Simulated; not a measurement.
# BeNa4P2, Hartree-Fock: a self-consistent calculation at fixed positions

Program: an electronic-structure code (development build), plane waves with its own PAW datasets. The cell is a known structure type with other elements put in, at an estimated volume. It was generated, and needn't be a real material.

## Input

Lengths are in Å, energies in eV and positions fractional. Keys for the starting density, mixing and convergence are left out.

```yaml
crystal:
  lattice:
    - [2.731767, 4.731558, 0.0]
    - [-2.731767, 4.731558, 0.0]
    - [-2.731767, 1.577183, 8.650357]
  atoms:
    - { symbol: Be, position: [0.0, 0.0, 0.0] }
    - { symbol: Na, position: [0.3921, 0.2158, 0.1763] }
    - { symbol: Na, position: [0.6079, 0.7842, 0.8237] }
    - { symbol: P, position: [0.0884, 0.8232, 0.2652] }
    - { symbol: P, position: [0.9116, 0.1768, 0.7348] }
    - { symbol: Na, position: [0.208, 0.584, 0.624] }
    - { symbol: Na, position: [0.792, 0.416, 0.376] }
kpoints:
  mp_grid: { grid: [3, 3, 1], shift: [0, 0, 0] }
magnetization:
  spin_polarized: false
scf:
  occupations: { method: fermi_dirac }
hamiltonian:
  pseudopotentials: { kind: paw }
  xc: hf
basis:
  ecutwfc: 420
```

## Result

The hybrid ran on the mesh above. Its free energy and density were then corrected to a 4×4×2 mesh, by adding the change that a PBE run showed between the two meshes.

- Free energy: -7485.8311 eV per cell, -1069.4044 eV per atom (its zero depends on the PAW datasets)
- Valence electrons: 48
- k-points at the start of the run: 4
- Spin: not polarised

Electrons near each atom are the smooth valence density's integral over a sphere (radii in Å: Be 1.31, Na 1.40, P 1.39). The spheres may overlap, only waves up to 11 Å⁻¹ are summed, and the values aren't ionic charges.

| Atom | Electrons |
|---|---|
| Be 1 | 1.45 |
| Na 2 | 8.14 |
| Na 3 | 8.14 |
| P 4 | 4.27 |
| P 5 | 4.27 |
| Na 6 | 8.14 |
| Na 7 | 8.14 |

Long-wave Fourier components of the smooth valence density, as its integral over the cell times exp(-iG·r), in electrons:

| h k l | d, Å | Re | Im |
|---|---|---|---|
| 0 0 1 | 8.650 | -3.77 | 0.00 |
| 1 1 0 | 4.655 | -0.73 | 0.00 |
| 0 1 1 | 4.655 | -0.74 | 0.00 |
| 1 0 0 | 4.655 | -0.73 | 0.00 |
| 0 1 0 | 4.445 | -5.73 | 0.00 |
| 1 0 -1 | 4.445 | -5.74 | 0.00 |
| 1 1 1 | 4.445 | -5.74 | 0.00 |
| 0 0 2 | 4.325 | -14.8 | 0.00 |
| 1 1 -1 | 3.823 | -8.60 | 0.00 |
| 0 1 2 | 3.823 | -8.61 | 0.00 |
| 1 0 1 | 3.823 | -8.60 | 0.00 |
| 0 1 -1 | 3.497 | 23.4 | 0.00 |
| 1 0 -2 | 3.497 | 23.4 | 0.00 |
| 1 1 2 | 3.497 | 23.4 | 0.00 |

This state isn't known to be the ground state.
